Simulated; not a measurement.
# Cl6In2Cs2, a composed functional: a self-consistent calculation at fixed positions

Program: an electronic-structure code (development build), plane waves with its own PAW datasets. The cell is a known structure type with other elements put in, at an estimated volume. It was generated, and needn't be a real material.

## Input

Lengths are in Å, energies in eV and positions fractional. Keys for the starting density, mixing and convergence are left out.

```yaml
crystal:
  lattice:
    - [7.394974, 0.0, 0.0]
    - [-3.697487, 6.404239, 0.0]
    - [0.0, 0.0, 6.081989]
  atoms:
    - { symbol: Cl, position: [0.1611, 0.8389, 0.25] }
    - { symbol: Cl, position: [0.3222, 0.1611, 0.75] }
    - { symbol: Cl, position: [0.1611, 0.3222, 0.25] }
    - { symbol: Cl, position: [0.8389, 0.1611, 0.75] }
    - { symbol: Cl, position: [0.6778, 0.8389, 0.25] }
    - { symbol: Cl, position: [0.8389, 0.6778, 0.75] }
    - { symbol: In, position: [0.0, 0.0, 0.0] }
    - { symbol: In, position: [0.0, 0.0, 0.5] }
    - { symbol: Cs, position: [0.3333, 0.6667, 0.75] }
    - { symbol: Cs, position: [0.6666, 0.3333, 0.25] }
kpoints:
  mp_grid: { grid: [3, 3, 3], shift: [0.0, 0.0, 0.5] }
magnetization:
  spin_polarized: false
scf:
  occupations: { method: gaussian, width: 0.2056 }
  lower_state_search: "off"
hamiltonian:
  pseudopotentials: { kind: paw }
  xc: { exchange: r2scan, correlation: pbe }
basis:
  ecutwfc: 500
```

## Result

- Free energy: -29109.9929 eV per cell, -2910.9993 eV per atom (its zero depends on the PAW datasets)
- Energy extrapolated to zero smearing: -29109.9182 eV per cell
- Valence electrons: 86
- k-points at the start of the run: 8
- Spin: not polarised

Electrons near each atom are the smooth valence density's integral over a sphere (radii in Å: Cl 1.28, In 1.40, Cs 1.40). The spheres may overlap, only waves up to 11 Å⁻¹ are summed, and the values aren't ionic charges.

| Atom | Electrons |
|---|---|
| Cl 1 | 6.30 |
| Cl 2 | 6.30 |
| Cl 3 | 6.30 |
| Cl 4 | 6.30 |
| Cl 5 | 6.30 |
| Cl 6 | 6.30 |
| In 7 | 11.56 |
| In 8 | 11.56 |
| Cs 9 | 6.69 |
| Cs 10 | 6.69 |

Long-wave Fourier components of the smooth valence density, as its integral over the cell times exp(-iG·r), in electrons:

| h k l | d, Å | Re | Im |
|---|---|---|---|
| 0 1 0 | 6.404 | 23.1 | 0.00 |
| 1 0 0 | 6.404 | 23.1 | 0.00 |
| 1 -1 0 | 6.404 | 23.1 | 0.00 |
| 0 1 1 | 4.410 | -0.69 | 0.00 |
| 0 1 -1 | 4.410 | 0.69 | 0.00 |
| 1 0 1 | 4.410 | 0.69 | 0.00 |
| 1 0 -1 | 4.410 | -0.69 | 0.00 |
| 1 -1 1 | 4.410 | -0.69 | 0.00 |
| 1 -1 -1 | 4.410 | 0.69 | 0.00 |
| 1 1 0 | 3.697 | 17.1 | 0.00 |
| 1 -2 0 | 3.697 | 17.1 | 0.00 |
| 2 -1 0 | 3.697 | 17.1 | 0.01 |
| 0 2 0 | 3.202 | 1.04 | 0.00 |
| 2 0 0 | 3.202 | 1.04 | 0.00 |

This state isn't known to be the ground state.
